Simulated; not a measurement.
# Cu2Al4, r2SCAN with spin-orbit coupling: a self-consistent calculation at fixed positions

Program: an electronic-structure code (development build), plane waves with its own PAW datasets. The cell is strained, with displaced atoms. It was generated, and needn't be a real material.

## Input

Lengths are in Å, energies in eV and positions fractional. Keys for the starting density, mixing and convergence are left out.

```yaml
crystal:
  lattice:
    - [0.005765, -0.048668, 4.856314]
    - [3.061199, -3.11752, 2.462015]
    - [2.888098, 2.950185, -2.454843]
  atoms:
    - { symbol: Cu, position: [0.240392, 0.011651, 0.989102], spin: 1, spin_axis: [0.60128, 0.61421, -0.51108] }
    - { symbol: Cu, position: [0.750088, 0.003251, 0.005463], spin: 1, spin_axis: [0.60128, 0.61421, -0.51108] }
    - { symbol: Al, position: [0.639949, 0.464367, 0.800916] }
    - { symbol: Al, position: [0.147991, 0.192219, 0.486646] }
    - { symbol: Al, position: [0.346427, 0.497862, 0.192749] }
    - { symbol: Al, position: [0.861054, 0.77922, 0.495479] }
kpoints:
  mp_grid: { grid: [5, 4, 5], shift: [0.0, 0.0, 0.5] }
magnetization:
  noncollinear: true
  spin_orbit: true
scf:
  occupations: { method: fermi_dirac }
hamiltonian:
  pseudopotentials: { kind: paw_fr }
  xc: r2scan
basis:
  ecutwfc: 500
```

## Result

- Free energy: -15420.7706 eV per cell, -2570.1284 eV per atom (its zero depends on the PAW datasets)
- Energy extrapolated to zero smearing: -15420.7342 eV per cell
- Valence electrons: 50
- k-points at the start of the run: 100
- Spin: spinor wavefunctions, with every site's spin moment under 0.01 μB

Electrons near each atom are the smooth valence density's integral over a sphere (radii in Å: Cu 1.40, Al 1.40). The spheres may overlap, only waves up to 11 Å⁻¹ are summed, and the values aren't ionic charges.

| Atom | Electrons |
|---|---|
| Cu 1 | 19.01 |
| Cu 2 | 19.04 |
| Al 3 | 2.22 |
| Al 4 | 2.29 |
| Al 5 | 2.24 |
| Al 6 | 2.22 |

Long-wave Fourier components of the smooth valence density, as its integral over the cell times exp(-iG·r), in electrons:

| h k l | d, Å | Re | Im |
|---|---|---|---|
| 0 1 0 | 4.349 | 31.1 | -1.84 |
| 0 0 1 | 4.113 | 30.9 | 0.43 |
| 1 1 -1 | 3.815 | -1.18 | -0.09 |
| 1 1 0 | 3.763 | 0.33 | 0.16 |
| 1 0 -1 | 3.757 | -0.76 | 0.14 |
| 1 0 0 | 3.741 | 1.00 | -0.07 |
| 0 1 -1 | 3.006 | 28.5 | -1.92 |
| 0 1 1 | 2.971 | 28.6 | -0.95 |
| 2 1 -1 | 2.428 | -25.7 | 0.14 |
| 1 2 -1 | 2.409 | -1.78 | 0.17 |
| 1 2 0 | 2.387 | -0.69 | -0.01 |
| 1 -1 0 | 2.370 | 1.52 | 0.10 |
| 1 -1 -1 | 2.366 | 0.07 | 0.03 |
| 1 1 -2 | 2.325 | -2.44 | 0.12 |

This state isn't known to be the ground state.
